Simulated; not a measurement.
# I2Sb2Se4Mn2, PBE: a self-consistent calculation at fixed positions

Program: an electronic-structure code (development build), plane waves with its own PAW datasets. The cell is strained, with displaced atoms. It was generated, and needn't be a real material.

## Input

Lengths are in Å, energies in eV and positions fractional. Keys for the starting density, mixing and convergence are left out.

```yaml
crystal:
  lattice:
    - [0.033462, 4.012809, 0.018422]
    - [6.746873, -1.95119, 0.053085]
    - [0.132968, -0.044255, -10.223135]
  atoms:
    - { symbol: I, position: [0.362134, 0.734313, 0.930498] }
    - { symbol: I, position: [0.64919, 0.262036, 0.085542] }
    - { symbol: Sb, position: [0.28418, 0.554443, 0.296083] }
    - { symbol: Sb, position: [0.702943, 0.424574, 0.675672] }
    - { symbol: Se, position: [0.082408, 0.153641, 0.756764] }
    - { symbol: Se, position: [0.937577, 0.837266, 0.255811] }
    - { symbol: Se, position: [0.347554, 0.720327, 0.565206] }
    - { symbol: Se, position: [0.681235, 0.291184, 0.444163] }
    - { symbol: Mn, position: [0.022037, 0.01479, 0.487848] }
    - { symbol: Mn, position: [0.042478, 0.005193, 0.986168] }
kpoints:
  mp_grid: { grid: [5, 3, 2], shift: [0.5, 0.0, 0.5] }
magnetization:
  spin_polarized: false
scf:
  occupations: { method: fermi_dirac }
  lower_state_search: "off"
hamiltonian:
  pseudopotentials: { kind: paw }
  xc: pbe
basis:
  ecutwfc: 420
```

## Result

- Free energy: -57667.1536 eV per cell, -5766.7154 eV per atom (its zero depends on the PAW datasets)
- Energy extrapolated to zero smearing: -57666.8758 eV per cell
- Valence electrons: 158
- k-points at the start of the run: 15
- Spin: not polarised

Electrons near each atom are the smooth valence density's integral over a sphere (radii in Å: I 1.40, Sb 1.40, Se 1.40, Mn 1.40). The spheres may overlap, only waves up to 11 Å⁻¹ are summed, and the values aren't ionic charges.

| Atom | Electrons |
|---|---|
| I 1 | 15.06 |
| I 2 | 15.06 |
| Sb 3 | 12.83 |
| Sb 4 | 12.92 |
| Se 5 | 14.90 |
| Se 6 | 14.88 |
| Se 7 | 14.81 |
| Se 8 | 14.98 |
| Mn 9 | 13.91 |
| Mn 10 | 14.13 |

Long-wave Fourier components of the smooth valence density, as its integral over the cell times exp(-iG·r), in electrons:

| h k l | d, Å | Re | Im |
|---|---|---|---|
| 0 0 1 | 10.224 | -10.4 | -1.34 |
| 0 1 0 | 6.763 | 10.3 | -2.62 |
| 0 1 1 | 5.651 | 21.1 | 4.24 |
| 0 1 -1 | 5.630 | 2.98 | -0.40 |
| 0 0 2 | 5.112 | 16.4 | 0.58 |
| 0 1 2 | 4.086 | 9.66 | 5.94 |
| 0 1 -2 | 4.070 | 27.7 | -7.47 |
| 1 0 0 | 3.864 | 12.6 | -4.71 |
| 1 -1 0 | 3.829 | 5.41 | -3.32 |
| 1 0 -1 | 3.623 | -8.96 | -2.82 |
| 1 0 1 | 3.606 | 8.96 | -6.39 |
| 1 -1 -1 | 3.597 | 9.73 | -1.49 |
| 1 -1 1 | 3.575 | -4.72 | 2.09 |
| 0 0 3 | 3.408 | 9.34 | 5.40 |

This state isn't known to be the ground state.
